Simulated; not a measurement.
# Ru3B2Th, LDA with spin-orbit coupling: a self-consistent calculation at fixed positions

Program: an electronic-structure code (development build), plane waves with its own PAW datasets. The cell is strained, with displaced atoms. It was generated, and needn't be a real material.

## Input

Lengths are in Å, energies in eV and positions fractional. Keys for the starting density, mixing and convergence are left out.

```yaml
crystal:
  lattice:
    - [5.526961, -0.016267, 0.019413]
    - [-2.777568, 4.810027, -0.040191]
    - [0.010781, -0.019549, 3.120304]
  atoms:
    - { symbol: Ru, position: [0.511237, 0.98416, 0.505902], spin: 2, spin_axis: [0.00346, -0.00626, 0.99997] }
    - { symbol: Ru, position: [0.537527, 0.516014, 0.481708], spin: 2, spin_axis: [0.00346, -0.00626, 0.99997] }
    - { symbol: Ru, position: [0.005852, 0.510307, 0.496674], spin: 2, spin_axis: [0.00346, -0.00626, 0.99997] }
    - { symbol: B, position: [0.33761, 0.671191, 0.986234] }
    - { symbol: B, position: [0.664586, 0.363464, 0.038817] }
    - { symbol: Th, position: [0.000579, 0.005857, 0.013453] }
kpoints:
  mp_grid: { grid: [4, 4, 6], shift: [0.5, 0.0, 0.5] }
magnetization:
  noncollinear: true
  spin_orbit: true
scf:
  occupations: { method: cold, width: 0.1636 }
hamiltonian:
  pseudopotentials: { kind: paw_fr }
  xc: lda
basis:
  ecutwfc: 420
```

## Result

- Free energy: -30523.5063 eV per cell, -5087.2510 eV per atom (its zero depends on the PAW datasets)
- Energy extrapolated to zero smearing: -30523.5067 eV per cell
- Valence electrons: 66
- k-points at the start of the run: 96
- Spin: spinor wavefunctions, with every site's spin moment under 0.01 μB

Electrons near each atom are the smooth valence density's integral over a sphere (radii in Å: Ru 1.40, B 1.15, Th 1.40). The spheres may overlap, only waves up to 11 Å⁻¹ are summed, and the values aren't ionic charges.

| Atom | Electrons |
|---|---|
| Ru 1 | 15.45 |
| Ru 2 | 15.68 |
| Ru 3 | 15.49 |
| B 4 | 3.04 |
| B 5 | 3.19 |
| Th 6 | 8.68 |

Long-wave Fourier components of the smooth valence density, as its integral over the cell times exp(-iG·r), in electrons:

| h k l | d, Å | Re | Im |
|---|---|---|---|
| 1 -1 0 | 4.802 | -7.25 | 0.15 |
| 0 1 0 | 4.801 | -7.97 | 3.45 |
| 1 0 0 | 4.778 | -7.41 | 3.48 |
| 0 0 1 | 3.120 | -22.9 | -1.62 |
| 1 -2 0 | 2.777 | -3.30 | 4.35 |
| 2 -1 0 | 2.763 | -3.17 | 1.61 |
| 1 1 0 | 2.763 | -3.99 | -2.69 |
| 0 1 -1 | 2.631 | 10.2 | -3.57 |
| 1 -1 1 | 2.631 | 9.80 | -1.35 |
| 1 0 -1 | 2.613 | 9.20 | -2.58 |
| 1 0 1 | 2.612 | 10.3 | -1.94 |
| 1 -1 -1 | 2.602 | 10.7 | 1.27 |
| 0 1 1 | 2.601 | 9.57 | -0.79 |
| 2 -2 0 | 2.401 | 22.8 | -4.30 |

This state isn't known to be the ground state.
